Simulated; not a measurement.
# O6F2Be4B2, a composed functional: a self-consistent calculation at fixed positions

Program: an electronic-structure code (development build), plane waves with its own PAW datasets. The cell is strained, with displaced atoms. It was generated, and needn't be a real material.

## Input

Lengths are in Å, energies in eV and positions fractional. Keys for the starting density, mixing and convergence are left out.

```yaml
crystal:
  lattice:
    - [3.849013, 2.334703, -0.032849]
    - [3.754674, -2.171336, -0.088579]
    - [2.658612, -0.050098, -8.4339]
  atoms:
    - { symbol: O, position: [0.035417, 0.925916, 0.249562] }
    - { symbol: O, position: [0.955138, 0.061351, 0.746738] }
    - { symbol: F, position: [0.503124, 0.00729, 0.997251] }
    - { symbol: F, position: [0.008774, 0.510057, 0.498967] }
    - { symbol: Be, position: [0.432364, 0.944863, 0.177713] }
    - { symbol: Be, position: [0.07035, 0.560608, 0.315436] }
    - { symbol: Be, position: [0.551554, 0.053665, 0.824009] }
    - { symbol: Be, position: [0.927356, 0.428507, 0.684539] }
    - { symbol: B, position: [0.729762, 0.262033, 0.241325] }
    - { symbol: B, position: [0.241033, 0.738824, 0.751567] }
    - { symbol: O, position: [0.560878, 0.748278, 0.740216] }
    - { symbol: O, position: [0.245763, 0.445028, 0.744258] }
    - { symbol: O, position: [0.448996, 0.251633, 0.248298] }
    - { symbol: O, position: [0.74654, 0.562166, 0.250088] }
kpoints:
  mp_grid: { grid: [5, 5, 2], shift: [0.5, 0.0, 0.0] }
magnetization:
  spin_polarized: false
scf:
  occupations: { method: fermi_dirac }
  lower_state_search: "off"
hamiltonian:
  pseudopotentials: { kind: paw }
  xc: { exchange: rpbe, correlation: lyp }
basis:
  ecutwfc: 420
```

## Result

- Free energy: -5749.3362 eV per cell, -410.6669 eV per atom (its zero depends on the PAW datasets)
- Energy extrapolated to zero smearing: -5749.3362 eV per cell
- Valence electrons: 64
- k-points at the start of the run: 26
- Spin: not polarised

Electrons near each atom are the smooth valence density's integral over a sphere (radii in Å: O 0.95, F 0.96, Be 1.31, B 1.15). The spheres may overlap, only waves up to 11 Å⁻¹ are summed, and the values aren't ionic charges.

| Atom | Electrons |
|---|---|
| O 1 | 6.00 |
| O 2 | 6.04 |
| F 3 | 6.87 |
| F 4 | 6.84 |
| Be 5 | 4.40 |
| Be 6 | 5.20 |
| Be 7 | 4.62 |
| Be 8 | 5.20 |
| B 9 | 5.62 |
| B 10 | 5.55 |
| O 11 | 5.96 |
| O 12 | 6.07 |
| O 13 | 6.10 |
| O 14 | 6.00 |

Long-wave Fourier components of the smooth valence density, as the integral over the cell of the density times exp(-iG·r), in electrons:

| h k l | d, Å | Re | Im |
|---|---|---|---|
| 0 0 1 | 8.388 | -0.40 | 0.07 |
| 0 0 2 | 4.194 | -25.0 | -1.24 |
| 1 0 0 | 3.904 | 0.23 | 0.34 |
| 1 1 1 | 3.773 | 2.01 | -0.42 |
| 1 0 1 | 3.760 | -7.00 | 0.87 |
| 0 1 0 | 3.738 | -0.53 | 0.70 |
| 0 1 1 | 3.678 | 8.97 | -0.71 |
| 1 1 0 | 3.605 | -8.02 | 2.05 |
| 1 0 -1 | 3.353 | -18.0 | 0.13 |
| 1 1 2 | 3.298 | -17.1 | -0.18 |
| 0 1 -1 | 3.201 | 16.1 | -1.13 |
| 1 0 2 | 3.097 | -0.24 | -0.42 |
| 0 1 2 | 3.090 | 0.65 | -0.18 |
| 1 1 -1 | 2.987 | -1.66 | 0.13 |

This state isn't known to be the ground state.
